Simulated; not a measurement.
# SnNiU, PBE: a self-consistent calculation at fixed positions

Program: an electronic-structure code (development build), plane waves with its own PAW datasets. The cell matches entry 1538069 of the Crystallography Open Database, at 1.033 times its volume per atom.

## Input

Lengths are in Å, energies in eV and positions fractional. Keys for the starting density, mixing and convergence are left out.

```yaml
crystal:
  lattice:
    - [0.0, 3.2379283, 3.2379283]
    - [3.2379283, 0.0, 3.2379283]
    - [3.2379283, 3.2379283, 0.0]
  atoms:
    - { symbol: Sn, position: [0.5, 0.5, 0.5], spin: 0.0 }
    - { symbol: Ni, position: [0.0, 0.0, 0.0], spin: 2.0 }
    - { symbol: U, position: [0.25, 0.25, 0.25], spin: 2.0 }
kpoints:
  mp_grid: { grid: [5, 5, 5], shift: [0.0, 0.0, 0.0] }
magnetization:
  spin_polarized: true
scf:
  occupations: { method: fermi_dirac }
hamiltonian:
  pseudopotentials: { kind: paw }
  xc: pbe
basis:
  ecutwfc: 420
```

## Result

- Free energy: -25952.0726 eV per cell, -8650.6909 eV per atom (its zero depends on the PAW datasets)
- Energy extrapolated to zero smearing: -25951.9539 eV per cell
- Valence electrons: 46
- k-points at the start of the run: 10
- Spin: collinear
- Total spin moment of the cell: about -1.8 μB

Electrons near each atom are the smooth valence density's integral over a sphere (radii in Å: Sn 1.40, Ni 1.38, U 1.40). The spheres may overlap, only waves up to 11 Å⁻¹ are summed, and the values aren't ionic charges. The spin moments are the program's own, from other spheres that don't overlap.

| Atom | Electrons | Spin moment, μB |
|---|---|---|
| Sn 1 | 12.66 | -0.04 |
| Ni 2 | 17.49 | 0.10 |
| U 3 | 11.12 | -1.59 |

Long-wave Fourier components of the smooth valence density, as the integral over the cell of the density times exp(-iG·r), in electrons:

| h k l | d, Å | Re | Im |
|---|---|---|---|
| 0 0 1 | 3.739 | 5.26 | -7.37 |
| 0 1 0 | 3.739 | 5.26 | -7.37 |
| 1 0 0 | 3.739 | 5.26 | -7.37 |
| 1 1 1 | 3.739 | 5.26 | 7.37 |
| 0 1 1 | 3.238 | 16.6 | 0.00 |
| 1 0 1 | 3.238 | 16.6 | 0.00 |
| 1 1 0 | 3.238 | 16.6 | 0.00 |
| 0 1 -1 | 2.290 | 20.9 | 0.00 |
| 1 0 -1 | 2.290 | 20.9 | 0.00 |
| 1 1 2 | 2.290 | 20.9 | 0.00 |
| 1 2 1 | 2.290 | 20.9 | 0.00 |
| 1 -1 0 | 2.290 | 20.9 | 0.00 |
| 2 1 1 | 2.290 | 20.9 | 0.00 |
| 0 1 2 | 1.952 | 5.24 | 1.77 |

This state isn't known to be the ground state. An open f shell has many self-consistent states, and a run often ends in a higher one.
